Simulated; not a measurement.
# Pd2F6, r2SCAN with spin-orbit coupling: a self-consistent calculation at fixed positions

Program: an electronic-structure code (development build), plane waves with its own PAW datasets. The cell is a known structure type with other elements put in, at an estimated volume. It was generated, and needn't be a real material.

## Input

Lengths are in Å, energies in eV and positions fractional. Keys for the starting density, mixing and convergence are left out.

```yaml
crystal:
  lattice:
    - [0.0, -2.799917, 4.126326]
    - [2.268902, -1.6406, -4.126326]
    - [3.210858, 1.6406, 4.126326]
  atoms:
    - { symbol: Pd, position: [0.0, 0.0, 0.0], spin: 1, spin_axis: [0.58595, 0.29939, 0.75301] }
    - { symbol: Pd, position: [0.5, 0.5, 0.5], spin: -1, spin_axis: [0.58595, 0.29939, 0.75301] }
    - { symbol: F, position: [0.417, 0.917, 0.75] }
    - { symbol: F, position: [0.083, 0.25, 0.75] }
    - { symbol: F, position: [0.75, 0.583, 0.75] }
    - { symbol: F, position: [0.583, 0.083, 0.25] }
    - { symbol: F, position: [0.917, 0.75, 0.25] }
    - { symbol: F, position: [0.25, 0.417, 0.25] }
kpoints:
  mp_grid: { grid: [4, 4, 4], shift: [0.0, 0.0, 0.5] }
magnetization:
  noncollinear: true
  spin_orbit: true
scf:
  occupations: { method: fermi_dirac, width: 0.0138 }
hamiltonian:
  pseudopotentials: { kind: paw_fr }
  xc: r2scan
basis:
  ecutwfc: 500
```

## Result

- Free energy: -18809.5235 eV per cell, -2351.1904 eV per atom (its zero depends on the PAW datasets)
- Energy extrapolated to zero smearing: -18809.5234 eV per cell
- Valence electrons: 78
- k-points at the start of the run: 32
- Spin: spinor wavefunctions
- Total spin moment of the cell: about (-1.2, -0.6, -1.5) μB

Electrons near each atom are the smooth valence density's integral over a sphere (radii in Å: Pd 1.40, F 0.96). The spheres may overlap, only waves up to 11 Å⁻¹ are summed, and the values aren't ionic charges. The spin moments are the program's own, under a smooth weight round each atom that overlaps its neighbours', so an atom can show some of a neighbour's spin and they needn't add up to the total.

| Atom | Electrons | Spin moment (x, y, z), μB |
|---|---|---|
| Pd 1 | 17.30 | -0.43, -0.20, -0.54 |
| Pd 2 | 17.30 | -0.41, -0.23, -0.54 |
| F 3 | 6.69 | -0.08, -0.04, -0.10 |
| F 4 | 6.69 | -0.08, -0.04, -0.10 |
| F 5 | 6.69 | -0.08, -0.04, -0.10 |
| F 6 | 6.69 | -0.08, -0.04, -0.10 |
| F 7 | 6.69 | -0.08, -0.04, -0.10 |
| F 8 | 6.69 | -0.08, -0.04, -0.10 |

Long-wave Fourier components of the smooth valence density, as the integral over the cell of the density times exp(-iG·r), in electrons:

| h k l | d, Å | Re | Im |
|---|---|---|---|
| 1 0 1 | 3.675 | 25.8 | 0.00 |
| 1 -1 0 | 3.675 | 25.8 | 0.00 |
| 0 1 -1 | 3.675 | 25.8 | 0.00 |
| 1 0 -1 | 2.718 | 21.0 | 0.00 |
| 0 1 1 | 2.718 | 21.0 | 0.00 |
| 1 -1 2 | 2.718 | 21.0 | 0.00 |
| 1 1 0 | 2.493 | 4.95 | 0.00 |
| 2 -1 1 | 2.493 | 4.95 | 0.00 |
| 1 -2 1 | 2.493 | 4.95 | 0.00 |
| 0 0 2 | 2.331 | -9.41 | 0.00 |
| 2 -1 0 | 2.199 | 22.7 | 0.00 |
| 1 1 -1 | 2.199 | -22.7 | 0.00 |
| 1 1 1 | 2.199 | 22.7 | 0.00 |
| 2 -1 2 | 2.199 | -22.7 | 0.00 |

This state isn't known to be the ground state.
